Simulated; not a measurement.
# Ba2F2Zn2Sb2I2S2Br2, r2SCAN: a self-consistent calculation at fixed positions

Program: an electronic-structure code (development build), plane waves with its own PAW datasets. The cell is a stack of two films. It was generated, and needn't be a real material.

## Input

Lengths are in Å, energies in eV and positions fractional. Keys for the starting density, mixing and convergence are left out.

```yaml
crystal:
  lattice:
    - [9.798266, -0.132656, 0.017233]
    - [-0.058754, 4.328368, -0.04876]
    - [0.015299, -0.097734, 8.694641]
  atoms:
    - { symbol: Ba, position: [0.237659, 0.570829, 0.387314] }
    - { symbol: Ba, position: [0.522146, 0.136502, 0.144883] }
    - { symbol: F, position: [0.382064, 0.086639, 0.398457] }
    - { symbol: F, position: [0.373583, 0.580704, 0.119027] }
    - { symbol: Zn, position: [0.894577, 0.086463, 0.400141] }
    - { symbol: Zn, position: [0.901262, 0.595019, 0.131106] }
    - { symbol: Sb, position: [0.040288, 0.076261, 0.154244] }
    - { symbol: Sb, position: [0.73442, 0.611392, 0.386495] }
    - { symbol: I, position: [0.916473, 0.224597, 0.91986] }
    - { symbol: I, position: [0.640672, 0.732627, 0.78475] }
    - { symbol: S, position: [0.716809, 0.195243, 0.751393] }
    - { symbol: S, position: [0.804952, 0.676851, 0.9245] }
    - { symbol: Br, position: [0.022668, 0.232279, 0.624798] }
    - { symbol: Br, position: [0.371691, 0.729725, 0.685351] }
kpoints:
  mp_grid: { grid: [2, 4, 2], shift: [0.5, 0.0, 0.5] }
magnetization:
  spin_polarized: false
scf:
  occupations: { method: fermi_dirac, width: 0.0378 }
  lower_state_search: "off"
hamiltonian:
  pseudopotentials: { kind: paw }
  xc: r2scan
basis:
  ecutwfc: 500
```

## Result

- Free energy: -55648.7803 eV per cell, -3974.9129 eV per atom (its zero depends on the PAW datasets)
- Energy extrapolated to zero smearing: -55648.7690 eV per cell
- Valence electrons: 148
- k-points at the start of the run: 8
- Spin: not polarised

Electrons near each atom are the smooth valence density's integral over a sphere (radii in Å: Ba 1.40, F 0.96, Zn 1.40, Sb 1.40, I 1.40, S 1.32, Br 1.40). The spheres may overlap, only waves up to 11 Å⁻¹ are summed, and the values aren't ionic charges.

| Atom | Electrons |
|---|---|
| Ba 1 | 7.36 |
| Ba 2 | 7.33 |
| F 3 | 6.72 |
| F 4 | 6.71 |
| Zn 5 | 11.39 |
| Zn 6 | 11.97 |
| Sb 7 | 13.49 |
| Sb 8 | 13.17 |
| I 9 | 15.59 |
| I 10 | 15.72 |
| S 11 | 5.86 |
| S 12 | 6.36 |
| Br 13 | 6.22 |
| Br 14 | 6.15 |

Long-wave Fourier components of the smooth valence density, as its integral over the cell times exp(-iG·r), in electrons:

| h k l | d, Å | Re | Im |
|---|---|---|---|
| 1 0 0 | 9.796 | 19.1 | 32.5 |
| 0 0 1 | 8.693 | 9.04 | -15.4 |
| 1 0 1 | 6.512 | -1.66 | -3.50 |
| 1 0 -1 | 6.492 | 23.8 | 21.4 |
| 2 0 0 | 4.898 | 5.89 | 25.1 |
| 0 0 2 | 4.346 | -7.93 | 11.5 |
| 0 1 0 | 4.326 | 0.16 | 0.43 |
| 2 0 1 | 4.273 | 36.8 | -2.32 |
| 2 0 -1 | 4.261 | 3.40 | 11.8 |
| 1 -1 0 | 3.998 | 15.1 | 19.3 |
| 1 0 2 | 3.977 | -9.24 | -4.88 |
| 1 0 -2 | 3.968 | 36.6 | -1.66 |
| 1 1 0 | 3.919 | 2.73 | -28.8 |
| 0 1 -1 | 3.908 | 1.53 | -2.65 |

This state isn't known to be the ground state.
